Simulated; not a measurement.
# SrSe, PBE: a self-consistent calculation at fixed positions

Program: an electronic-structure code (development build), plane waves with its own PAW datasets. The cell is a known structure type with other elements put in, at an estimated volume. It was generated, and needn't be a real material.

## Input

Lengths are in Å, energies in eV and positions fractional. Keys for the starting density, mixing and convergence are left out.

```yaml
crystal:
  lattice:
    - [0.0, 3.176298, 3.176298]
    - [3.176298, 0.0, 3.176298]
    - [3.176298, 3.176298, 0.0]
  atoms:
    - { symbol: Sr, position: [0.5, 0.5, 0.5] }
    - { symbol: Se, position: [0.0, 0.0, 0.0] }
kpoints:
  mp_grid: { grid: [5, 5, 5], shift: [0.0, 0.0, 0.0] }
magnetization:
  spin_polarized: false
scf:
  occupations: { method: fermi_dirac }
  lower_state_search: "off"
hamiltonian:
  pseudopotentials: { kind: paw }
  xc: pbe
basis:
  ecutwfc: 420
```

## Result

- Free energy: -9017.4365 eV per cell, -4508.7183 eV per atom (its zero depends on the PAW datasets)
- Energy extrapolated to zero smearing: -9017.4365 eV per cell
- Valence electrons: 26
- k-points at the start of the run: 10
- Spin: not polarised

Electrons near each atom are the smooth valence density's integral over a sphere (radii in Å: Sr 1.40, Se 1.40). The spheres may overlap, only waves up to 11 Å⁻¹ are summed, and the values aren't ionic charges.

| Atom | Electrons |
|---|---|
| Sr 1 | 8.01 |
| Se 2 | 15.09 |

Long-wave Fourier components of the smooth valence density, as its integral over the cell times exp(-iG·r), in electrons:

| h k l | d, Å | Re | Im |
|---|---|---|---|
| 0 1 0 | 3.668 | 6.65 | 0.00 |
| 1 0 0 | 3.668 | 6.65 | 0.00 |
| 0 0 1 | 3.668 | 6.65 | 0.00 |
| 1 1 1 | 3.668 | 6.65 | 0.00 |
| 1 1 0 | 3.176 | 16.3 | 0.00 |
| 0 1 1 | 3.176 | 16.3 | 0.00 |
| 1 0 1 | 3.176 | 16.3 | 0.00 |
| 1 -1 0 | 2.246 | 11.6 | 0.00 |
| 0 1 -1 | 2.246 | 11.6 | 0.00 |
| 1 0 -1 | 2.246 | 11.6 | 0.00 |
| 1 2 1 | 2.246 | 11.6 | 0.00 |
| 2 1 1 | 2.246 | 11.6 | 0.00 |
| 1 1 2 | 2.246 | 11.6 | 0.00 |
| 1 2 0 | 1.915 | 5.27 | 0.00 |

This state isn't known to be the ground state.
